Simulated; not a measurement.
# AsCs, PBE: a self-consistent calculation at fixed positions

Program: an electronic-structure code (development build), plane waves with its own PAW datasets. The cell is a known structure type with other elements put in, then strained and with its atoms displaced. It was generated, and needn't be a real material.

## Input

Lengths are in Å, energies in eV and positions fractional. Keys for the starting density, mixing and convergence are left out.

```yaml
crystal:
  lattice:
    - [2.284385, 3.889906, 0.027416]
    - [-2.272162, 3.882849, 0.045979]
    - [-0.020732, -2.552893, 4.011565]
  atoms:
    - { symbol: As, position: [0.005941, 0.035056, 0.043476] }
    - { symbol: Cs, position: [0.528505, 0.47117, 0.487063] }
kpoints:
  mp_grid: { grid: [5, 5, 5], shift: [0.5, 0.0, 0.0] }
magnetization:
  spin_polarized: false
scf:
  occupations: { method: fermi_dirac, width: 0.0111 }
  lower_state_search: "off"
hamiltonian:
  pseudopotentials: { kind: paw }
  xc: pbe
basis:
  ecutwfc: 420
```

## Result

- Free energy: -10525.2888 eV per cell, -5262.6444 eV per atom (its zero depends on the PAW datasets)
- Energy extrapolated to zero smearing: -10525.2872 eV per cell
- Valence electrons: 24
- k-points at the start of the run: 63
- Spin: not polarised

Electrons near each atom are the smooth valence density's integral over a sphere (radii in Å: As 1.40, Cs 1.40). The spheres may overlap, only waves up to 11 Å⁻¹ are summed, and the values aren't ionic charges.

| Atom | Electrons |
|---|---|
| As 1 | 13.81 |
| Cs 2 | 6.72 |

Long-wave Fourier components of the smooth valence density, as its integral over the cell times exp(-iG·r), in electrons:

| h k l | d, Å | Re | Im |
|---|---|---|---|
| 0 0 1 | 4.035 | 6.71 | -3.56 |
| 0 1 0 | 3.752 | 6.90 | -3.25 |
| 1 0 0 | 3.746 | 7.20 | 0.34 |
| 1 1 -1 | 3.680 | 7.12 | 0.50 |
| 1 1 0 | 3.299 | 13.9 | -2.72 |
| 1 0 -1 | 3.296 | 13.8 | 1.61 |
| 0 1 -1 | 3.269 | 14.1 | 0.92 |
| 0 1 1 | 2.416 | 9.01 | -3.61 |
| 1 0 1 | 2.402 | 9.62 | -2.75 |
| 1 1 -2 | 2.366 | 9.46 | 2.15 |
| 1 -1 0 | 2.278 | 9.14 | 1.03 |
| 2 1 -1 | 2.255 | 9.19 | -0.48 |
| 1 2 -1 | 2.249 | 8.98 | -1.50 |
| 1 1 1 | 2.073 | 5.53 | -3.80 |

This state isn't known to be the ground state.
